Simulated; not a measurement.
# Cu2O6V2, r2SCAN +U: a self-consistent calculation at fixed positions

Program: an electronic-structure code (development build), plane waves with its own PAW datasets. The cell is strained, with displaced atoms. It was generated, and needn't be a real material.

## Input

Lengths are in Å, energies in eV and positions fractional. Keys for the starting density, mixing and convergence are left out.

```yaml
crystal:
  lattice:
    - [2.448133, 4.249228, -0.026979]
    - [-2.468094, 4.260752, -0.019061]
    - [-0.000832, -2.86179, 4.686056]
  atoms:
    - { symbol: Cu, position: [0.131111, 0.149928, 0.413674] }
    - { symbol: Cu, position: [0.871754, 0.864428, 0.583767] }
    - { symbol: O, position: [0.434442, 0.724176, 0.237032] }
    - { symbol: O, position: [0.064247, 0.441185, 0.228452] }
    - { symbol: O, position: [0.711776, 0.07475, 0.236618] }
    - { symbol: O, position: [0.543479, 0.297413, 0.774496] }
    - { symbol: O, position: [0.921646, 0.550735, 0.769836] }
    - { symbol: O, position: [0.281121, 0.927692, 0.778049] }
    - { symbol: V, position: [0.354429, 0.362424, 0.064353] }
    - { symbol: V, position: [0.648664, 0.644198, 0.934759] }
kpoints:
  mp_grid: { grid: [5, 5, 4], shift: [0.0, 0.5, 0.0] }
magnetization:
  spin_polarized: false
scf:
  occupations: { method: fermi_dirac, width: 0.1027 }
  lower_state_search: "off"
hamiltonian:
  pseudopotentials: { kind: paw }
  xc: r2scan
  hubbard:
    projectors: all-electron-ortho-atomic
    sites:
      - { species: Cu, l: d, u_eff: 3.71 }
      - { species: V, l: d, u_eff: 3.27 }
basis:
  ecutwfc: 500
```

## Result

- Free energy: -22503.1497 eV per cell, -2250.3150 eV per atom (its zero depends on the PAW datasets)
- Energy extrapolated to zero smearing: -22503.1468 eV per cell
- Valence electrons: 100
- k-points at the start of the run: 51
- Spin: not polarised

Electrons near each atom are the smooth valence density's integral over a sphere (radii in Å: Cu 1.40, O 0.95, V 1.40). The spheres may overlap, only waves up to 11 Å⁻¹ are summed, and the values aren't ionic charges.

| Atom | Electrons |
|---|---|
| Cu 1 | 18.91 |
| Cu 2 | 18.79 |
| O 3 | 5.77 |
| O 4 | 5.78 |
| O 5 | 5.78 |
| O 6 | 5.80 |
| O 7 | 5.81 |
| O 8 | 5.79 |
| V 9 | 13.82 |
| V 10 | 14.12 |

Eigenvalues of the Hubbard occupation matrices (for one spin):

- Cu 1 3d: 0.94 0.94 0.99 0.99 0.99
- Cu 2 3d: 0.94 0.95 0.99 0.99 0.99
- V 9 3d: 0.27 0.29 0.30 0.35 0.36
- V 10 3d: 0.28 0.29 0.29 0.36 0.36

Long-wave Fourier components of the smooth valence density, as its integral over the cell times exp(-iG·r), in electrons:

| h k l | d, Å | Re | Im |
|---|---|---|---|
| 0 0 1 | 4.670 | -5.95 | -0.30 |
| 1 1 -1 | 4.083 | 5.86 | -1.29 |
| 0 1 0 | 4.078 | 5.15 | -0.81 |
| 1 0 0 | 4.056 | 7.96 | -0.41 |
| 0 1 -1 | 3.648 | -11.5 | 0.89 |
| 1 0 -1 | 3.646 | -13.4 | -0.04 |
| 1 1 0 | 3.619 | -10.7 | -0.27 |
| 1 1 -2 | 2.719 | -38.1 | 2.13 |
| 0 1 1 | 2.704 | -38.1 | 0.42 |
| 1 0 1 | 2.692 | -38.2 | -0.34 |
| 1 2 -1 | 2.462 | 29.3 | -3.80 |
| 1 -1 0 | 2.458 | 29.1 | 0.73 |
| 2 1 -1 | 2.452 | 28.7 | -3.67 |
| 1 0 -2 | 2.348 | -4.27 | 0.98 |

This state isn't known to be the ground state.
